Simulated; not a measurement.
# N8Be4Si4, PBE: a self-consistent calculation at fixed positions

Program: an electronic-structure code (development build), plane waves with its own PAW datasets. The cell is disordered. It was generated, and needn't be a real material.

## Input

Lengths are in Å, energies in eV and positions fractional. Keys for the starting density, mixing and convergence are left out.

```yaml
crystal:
  lattice:
    - [5.476842, 0.556826, -0.432402]
    - [0.34979, 5.226875, 0.254091]
    - [0.080976, 0.639648, 5.342377]
  atoms:
    - { symbol: "N", position: [0.903989, 0.033782, 0.574559] }
    - { symbol: "N", position: [0.700245, 0.787124, 0.886856] }
    - { symbol: "N", position: [0.644057, 0.149916, 0.763186] }
    - { symbol: "N", position: [0.089994, 0.924256, 0.887381] }
    - { symbol: Be, position: [0.378919, 0.663393, 0.810244] }
    - { symbol: Be, position: [0.633101, 0.743566, 0.50792] }
    - { symbol: Be, position: [0.264838, 0.00253, 0.48921] }
    - { symbol: Be, position: [0.426276, 0.922227, 0.131838] }
    - { symbol: "N", position: [0.013112, 0.590601, 0.891695] }
    - { symbol: "N", position: [0.245651, 0.518078, 0.17301] }
    - { symbol: "N", position: [0.429134, 0.457142, 0.488172] }
    - { symbol: "N", position: [0.584297, 0.143239, 0.416133] }
    - { symbol: Si, position: [0.801614, 0.462709, 0.203242] }
    - { symbol: Si, position: [0.056419, 0.648636, 0.488774] }
    - { symbol: Si, position: [0.832963, 0.000829, 0.159653] }
    - { symbol: Si, position: [0.255907, 0.263886, 0.800257] }
kpoints:
  mp_grid: { grid: [4, 4, 4], shift: [0.5, 0.0, 0.5] }
magnetization:
  spin_polarized: false
scf:
  occupations: { method: gaussian, width: 0.2511 }
  lower_state_search: "off"
hamiltonian:
  pseudopotentials: { kind: paw }
  xc: pbe
basis:
  ecutwfc: 420
```

## Result

- Free energy: -5959.8435 eV per cell, -372.4902 eV per atom (its zero depends on the PAW datasets)
- Energy extrapolated to zero smearing: -5959.7535 eV per cell
- Valence electrons: 64
- k-points at the start of the run: 32
- Spin: not polarised

Electrons near each atom are the smooth valence density's integral over a sphere (radii in Å: N 1.02, Be 1.31, Si 1.40). The spheres may overlap, only waves up to 11 Å⁻¹ are summed, and the values aren't ionic charges.

| Atom | Electrons |
|---|---|
| N 1 | 4.64 |
| N 2 | 4.72 |
| N 3 | 4.56 |
| N 4 | 4.68 |
| Be 5 | 2.21 |
| Be 6 | 2.21 |
| Be 7 | 2.10 |
| Be 8 | 1.92 |
| N 9 | 4.72 |
| N 10 | 4.55 |
| N 11 | 4.67 |
| N 12 | 4.69 |
| Si 13 | 3.32 |
| Si 14 | 3.85 |
| Si 15 | 3.70 |
| Si 16 | 3.66 |

Long-wave Fourier components of the smooth valence density, as the integral over the cell of the density times exp(-iG·r), in electrons:

| h k l | d, Å | Re | Im |
|---|---|---|---|
| 1 0 0 | 5.431 | 1.41 | 2.64 |
| 0 0 1 | 5.288 | -0.52 | 6.10 |
| 0 1 0 | 5.092 | 2.23 | 1.89 |
| 1 1 0 | 4.086 | 2.27 | 16.6 |
| 0 1 1 | 4.046 | -3.24 | 13.8 |
| 1 0 -1 | 3.950 | 9.38 | -4.57 |
| 1 0 1 | 3.645 | 3.72 | 1.70 |
| 1 -1 0 | 3.429 | 0.00 | 2.32 |
| 0 1 -1 | 3.379 | 0.11 | 1.42 |
| 1 1 1 | 3.371 | -6.69 | -4.00 |
| 1 -1 -1 | 3.131 | -3.87 | -3.09 |
| 1 1 -1 | 3.111 | -5.75 | -3.16 |
| 2 0 0 | 2.715 | 1.22 | -4.39 |
| 1 -1 1 | 2.676 | 0.95 | 0.17 |

This state isn't known to be the ground state.
